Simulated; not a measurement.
# Mg2Te2, PBE: a self-consistent calculation at fixed positions

Program: an electronic-structure code (development build), plane waves with its own PAW datasets. The cell is strained, with displaced atoms. It was generated, and needn't be a real material.

## Input

Lengths are in Å, energies in eV and positions fractional. Keys for the starting density, mixing and convergence are left out.

```yaml
crystal:
  lattice:
    - [2.307346, 4.10747, 0.098176]
    - [-2.294009, 4.09977, 0.054131]
    - [0.071427, 0.142602, 7.498661]
  atoms:
    - { symbol: Mg, position: [0.3222, 0.336193, 0.995099] }
    - { symbol: Mg, position: [0.655739, 0.670912, 0.504426] }
    - { symbol: Te, position: [0.336293, 0.334096, 0.382203] }
    - { symbol: Te, position: [0.654564, 0.676038, 0.881926] }
kpoints:
  mp_grid: { grid: [5, 5, 3], shift: [0.5, 0.0, 0.0] }
magnetization:
  spin_polarized: false
scf:
  occupations: { method: fermi_dirac }
  lower_state_search: "off"
hamiltonian:
  pseudopotentials: { kind: paw }
  xc: pbe
basis:
  ecutwfc: 420
```

## Result

- Free energy: -17811.0130 eV per cell, -4452.7533 eV per atom (its zero depends on the PAW datasets)
- Energy extrapolated to zero smearing: -17811.0130 eV per cell
- Valence electrons: 52
- k-points at the start of the run: 38
- Spin: not polarised

Electrons near each atom are the smooth valence density's integral over a sphere (radii in Å: Mg 1.40, Te 1.40). The spheres may overlap, only waves up to 11 Å⁻¹ are summed, and the values aren't ionic charges.

| Atom | Electrons |
|---|---|
| Mg 1 | 8.83 |
| Mg 2 | 8.83 |
| Te 3 | 14.20 |
| Te 4 | 14.22 |

Long-wave Fourier components of the smooth valence density, as its integral over the cell times exp(-iG·r), in electrons:

| h k l | d, Å | Re | Im |
|---|---|---|---|
| 0 0 1 | 7.494 | -0.03 | 0.54 |
| 1 1 0 | 4.101 | -19.4 | -0.34 |
| 1 0 0 | 4.017 | -20.5 | -0.90 |
| 0 1 0 | 4.008 | -18.9 | 0.53 |
| 0 0 2 | 3.747 | 17.3 | 22.3 |
| 1 1 1 | 3.656 | 12.4 | -1.40 |
| 1 0 1 | 3.593 | -11.8 | -0.16 |
| 1 1 -1 | 3.542 | -13.4 | -0.66 |
| 0 1 1 | 3.537 | -12.6 | 1.06 |
| 0 1 -1 | 3.532 | 12.9 | 0.70 |
| 1 0 -1 | 3.490 | 12.6 | 0.85 |
| 1 1 2 | 2.820 | -8.40 | -8.87 |
| 1 0 2 | 2.789 | -6.70 | -9.93 |
| 0 1 2 | 2.740 | -7.04 | -8.05 |

This state isn't known to be the ground state.
